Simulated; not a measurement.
# HfPt, revPBE: a self-consistent calculation at fixed positions

Program: an electronic-structure code (development build), plane waves with its own PAW datasets. The cell is a known structure type with other elements put in, then strained and with its atoms displaced. It was generated, and needn't be a real material.

## Input

Lengths are in Å, energies in eV and positions fractional. Keys for the starting density, mixing and convergence are left out.

```yaml
crystal:
  lattice:
    - [3.355238, 0.012738, 0.015861]
    - [0.012738, 3.28366, 0.049429]
    - [0.015861, 0.049429, 3.199328]
  atoms:
    - { symbol: Hf, position: [0.483678, 0.534215, 0.50315] }
    - { symbol: Pt, position: [0.009297, 0.008062, 0.977835] }
kpoints:
  mp_grid: { grid: [5, 6, 6], shift: [0.5, 0.0, 0.0] }
magnetization:
  spin_polarized: false
scf:
  occupations: { method: gaussian, width: 0.0631 }
  lower_state_search: "off"
hamiltonian:
  pseudopotentials: { kind: paw }
  xc: revpbe
basis:
  ecutwfc: 420
```

## Result

- Free energy: -28264.7271 eV per cell, -14132.3636 eV per atom (its zero depends on the PAW datasets)
- Energy extrapolated to zero smearing: -28264.7237 eV per cell
- Valence electrons: 44
- k-points at the start of the run: 92
- Spin: not polarised

Electrons near each atom are the smooth valence density's integral over a sphere (radii in Å: Hf 1.40, Pt 1.40). The spheres may overlap, only waves up to 11 Å⁻¹ are summed, and the values aren't ionic charges.

| Atom | Electrons |
|---|---|
| Hf 1 | 24.08 |
| Pt 2 | 17.20 |

Long-wave Fourier components of the smooth valence density, as its integral over the cell times exp(-iG·r), in electrons:

| h k l | d, Å | Re | Im |
|---|---|---|---|
| 1 0 0 | 3.355 | -6.56 | -2.63 |
| 0 1 0 | 3.282 | -6.21 | 3.35 |
| 0 0 1 | 3.198 | -6.65 | 1.98 |
| 1 1 0 | 2.355 | 22.4 | -2.50 |
| 1 -1 0 | 2.338 | 21.6 | 4.38 |
| 0 1 1 | 2.326 | 21.8 | -2.58 |
| 1 0 1 | 2.326 | 22.2 | 1.83 |
| 1 0 -1 | 2.304 | 21.7 | 0.15 |
| 0 1 -1 | 2.257 | 21.1 | -4.13 |
| 1 1 1 | 1.923 | -5.65 | 1.70 |
| 1 -1 -1 | 1.901 | -5.15 | -4.61 |
| 1 -1 1 | 1.874 | -5.23 | -2.56 |
| 1 1 -1 | 1.871 | -5.79 | -0.32 |
| 2 0 0 | 1.677 | 13.7 | 1.41 |

This state isn't known to be the ground state.
